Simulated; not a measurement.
# Si2, PBE: a self-consistent calculation at fixed positions

Program: an electronic-structure code (development build), plane waves with its own PAW datasets. The cell is strained, with displaced atoms. It was generated, and needn't be a real material.

## Input

Lengths are in Å, energies in eV and positions fractional. Keys for the starting density, mixing and convergence are left out.

```yaml
crystal:
  lattice:
    - [0.025688, -0.00397, 2.600344]
    - [2.426506, -2.272627, 1.327537]
    - [2.426345, 2.299486, -1.279817]
  atoms:
    - { symbol: Si, position: [0.501354, 0.843487, 0.182013] }
    - { symbol: Si, position: [0.570381, 0.134518, 0.75215] }
kpoints:
  mp_grid: { grid: [8, 5, 5], shift: [0.0, 0.5, 0.0] }
magnetization:
  spin_polarized: false
scf:
  occupations: { method: fermi_dirac }
  lower_state_search: "off"
hamiltonian:
  pseudopotentials: { kind: paw }
  xc: pbe
basis:
  ecutwfc: 420
```

## Result

- Free energy: -1269.3286 eV per cell, -634.6643 eV per atom (its zero depends on the PAW datasets)
- Energy extrapolated to zero smearing: -1269.3138 eV per cell
- Valence electrons: 8
- k-points at the start of the run: 101
- Spin: not polarised

Electrons near each atom are the smooth valence density's integral over a sphere (radii in Å: Si 1.40). The spheres may overlap, only waves up to 11 Å⁻¹ are summed, and the values aren't ionic charges.

| Atom | Electrons |
|---|---|
| Si 1 | 4.02 |
| Si 2 | 4.02 |

Long-wave Fourier components of the smooth valence density, as its integral over the cell times exp(-iG·r), in electrons:

| h k l | d, Å | Re | Im |
|---|---|---|---|
| 0 0 1 | 3.345 | 0.67 | 0.14 |
| 0 1 0 | 3.308 | 1.74 | 0.12 |
| 0 1 1 | 2.426 | 0.79 | 0.22 |
| 1 1 0 | 2.311 | -0.37 | 0.06 |
| 0 1 -1 | 2.284 | -0.28 | 0.04 |
| 1 0 -1 | 2.273 | 0.03 | -0.01 |
| 1 1 -1 | 2.263 | 0.39 | -0.15 |
| 1 0 0 | 2.256 | -0.59 | 0.14 |
| 0 0 2 | 1.672 | 0.45 | 0.20 |
| 1 1 1 | 1.671 | 0.37 | 0.02 |
| 1 2 0 | 1.664 | -0.27 | 0.02 |
| 0 2 0 | 1.654 | 0.27 | 0.04 |
| 1 0 -2 | 1.645 | -0.38 | 0.28 |
| 1 -1 -1 | 1.634 | 0.27 | -0.15 |

This state isn't known to be the ground state.
